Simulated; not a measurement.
# CuSnNi2, PBEsol: a self-consistent calculation at fixed positions

Program: an electronic-structure code (development build), plane waves with its own PAW datasets. The cell is a known structure type with other elements put in, then strained and with its atoms displaced. It was generated, and needn't be a real material.

## Input

Lengths are in Å, energies in eV and positions fractional. Keys for the starting density, mixing and convergence are left out.

```yaml
crystal:
  lattice:
    - [-0.04301, 2.974595, 2.957036]
    - [2.944294, -0.047082, 2.961109]
    - [2.962082, 2.996456, -0.06487]
  atoms:
    - { symbol: Cu, position: [0.464049, 0.496194, 0.502837] }
    - { symbol: Sn, position: [0.027649, 0.871202, 0.994232] }
    - { symbol: Ni, position: [0.327906, 0.247637, 0.207621] }
    - { symbol: Ni, position: [0.744895, 0.765555, 0.778721] }
kpoints:
  mp_grid: { grid: [5, 5, 5], shift: [0.5, 0.5, 0.0] }
magnetization:
  spin_polarized: false
scf:
  occupations: { method: methfessel_paxton, width: 0.2599 }
  lower_state_search: "off"
hamiltonian:
  pseudopotentials: { kind: paw }
  xc: pbesol
basis:
  ecutwfc: 420
```

## Result

- Free energy: -24146.9474 eV per cell, -6036.7368 eV per atom (its zero depends on the PAW datasets)
- Energy extrapolated to zero smearing: -24146.9478 eV per cell
- Valence electrons: 69
- k-points at the start of the run: 63
- Spin: not polarised

Electrons near each atom are the smooth valence density's integral over a sphere (radii in Å: Cu 1.40, Sn 1.40, Ni 1.38). The spheres may overlap, only waves up to 11 Å⁻¹ are summed, and the values aren't ionic charges.

| Atom | Electrons |
|---|---|
| Cu 1 | 18.83 |
| Sn 2 | 12.94 |
| Ni 3 | 18.01 |
| Ni 4 | 18.12 |

Long-wave Fourier components of the smooth valence density, as the integral over the cell of the density times exp(-iG·r), in electrons:

| h k l | d, Å | Re | Im |
|---|---|---|---|
| 0 0 1 | 3.494 | 0.18 | 0.90 |
| 0 1 0 | 3.466 | -7.54 | 6.17 |
| 1 0 0 | 3.461 | -13.4 | -3.33 |
| 1 1 1 | 3.395 | -8.46 | 2.19 |
| 1 0 1 | 3.008 | -4.50 | 6.98 |
| 1 1 0 | 2.990 | -5.08 | 15.7 |
| 0 1 1 | 2.974 | -6.27 | 6.17 |
| 0 1 -1 | 2.146 | 37.8 | 2.63 |
| 1 0 -1 | 2.131 | 35.8 | -3.53 |
| 1 -1 0 | 2.124 | 35.2 | -6.13 |
| 1 1 2 | 2.106 | 36.5 | 2.21 |
| 2 1 1 | 2.097 | 34.3 | -1.50 |
| 1 2 1 | 2.087 | 32.6 | 2.62 |
| 1 -1 1 | 1.824 | -9.41 | -5.34 |

This state isn't known to be the ground state. Spin polarisation was switched off, and a magnetic state may lie much lower.
